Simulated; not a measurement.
# BiAgCs2Br6, PBE: a self-consistent calculation at fixed positions

Program: an electronic-structure code (development build), plane waves with its own PAW datasets. The cell is disordered. It was generated, and needn't be a real material.

## Input

Lengths are in Å, energies in eV and positions fractional. Keys for the starting density, mixing and convergence are left out.

```yaml
crystal:
  lattice:
    - [7.542096, -0.251811, -0.043402]
    - [-1.085418, 6.268412, -0.108976]
    - [-0.690665, 0.539255, 7.996051]
  atoms:
    - { symbol: Bi, position: [0.64539, 0.038687, 0.100493] }
    - { symbol: Ag, position: [0.68798, 0.552033, 0.191796] }
    - { symbol: Cs, position: [0.781266, 0.303523, 0.67611] }
    - { symbol: Cs, position: [0.409431, 0.739496, 0.501854] }
    - { symbol: Br, position: [0.297676, 0.881404, 0.928774] }
    - { symbol: Br, position: [0.290119, 0.398728, 0.146721] }
    - { symbol: Br, position: [0.965149, 0.275312, 0.284848] }
    - { symbol: Br, position: [0.253499, 0.233849, 0.718193] }
    - { symbol: Br, position: [0.990307, 0.886284, 0.553044] }
    - { symbol: Br, position: [0.941662, 0.722066, 0.939609] }
kpoints:
  mp_grid: { grid: [3, 3, 3], shift: [0.5, 0.0, 0.5] }
magnetization:
  spin_polarized: false
scf:
  occupations: { method: fermi_dirac }
  lower_state_search: "off"
hamiltonian:
  pseudopotentials: { kind: paw }
  xc: pbe
basis:
  ecutwfc: 420
```

## Result

- Free energy: -48031.8234 eV per cell, -4803.1823 eV per atom (its zero depends on the PAW datasets)
- Energy extrapolated to zero smearing: -48031.6971 eV per cell
- Valence electrons: 94
- k-points at the start of the run: 14
- Spin: not polarised

Electrons near each atom are the smooth valence density's integral over a sphere (radii in Å: Bi 1.40, Ag 1.40, Cs 1.40, Br 1.40). The spheres may overlap, only waves up to 11 Å⁻¹ are summed, and the values aren't ionic charges.

| Atom | Electrons |
|---|---|
| Bi 1 | 12.63 |
| Ag 2 | 17.81 |
| Cs 3 | 6.69 |
| Cs 4 | 6.68 |
| Br 5 | 5.99 |
| Br 6 | 5.95 |
| Br 7 | 5.99 |
| Br 8 | 6.00 |
| Br 9 | 6.01 |
| Br 10 | 5.99 |

Long-wave Fourier components of the smooth valence density, as its integral over the cell times exp(-iG·r), in electrons:

| h k l | d, Å | Re | Im |
|---|---|---|---|
| 0 0 1 | 8.000 | 13.1 | -15.6 |
| 1 0 0 | 7.364 | -4.97 | 15.9 |
| 0 1 0 | 6.223 | -4.09 | 1.39 |
| 1 0 -1 | 5.656 | -25.8 | -1.78 |
| 1 -1 0 | 5.300 | 1.05 | -4.17 |
| 1 0 1 | 5.207 | 10.6 | 17.9 |
| 0 1 1 | 5.025 | 2.38 | 14.3 |
| 0 1 -1 | 4.807 | -0.32 | -11.8 |
| 1 -1 -1 | 4.634 | -7.90 | 0.19 |
| 1 1 0 | 4.347 | 0.89 | -9.79 |
| 1 -1 1 | 4.231 | 1.05 | -11.4 |
| 0 0 2 | 4.000 | -5.97 | -23.7 |
| 1 1 -1 | 3.847 | -2.92 | 4.23 |
| 1 1 1 | 3.792 | -18.0 | 9.48 |

This state isn't known to be the ground state.
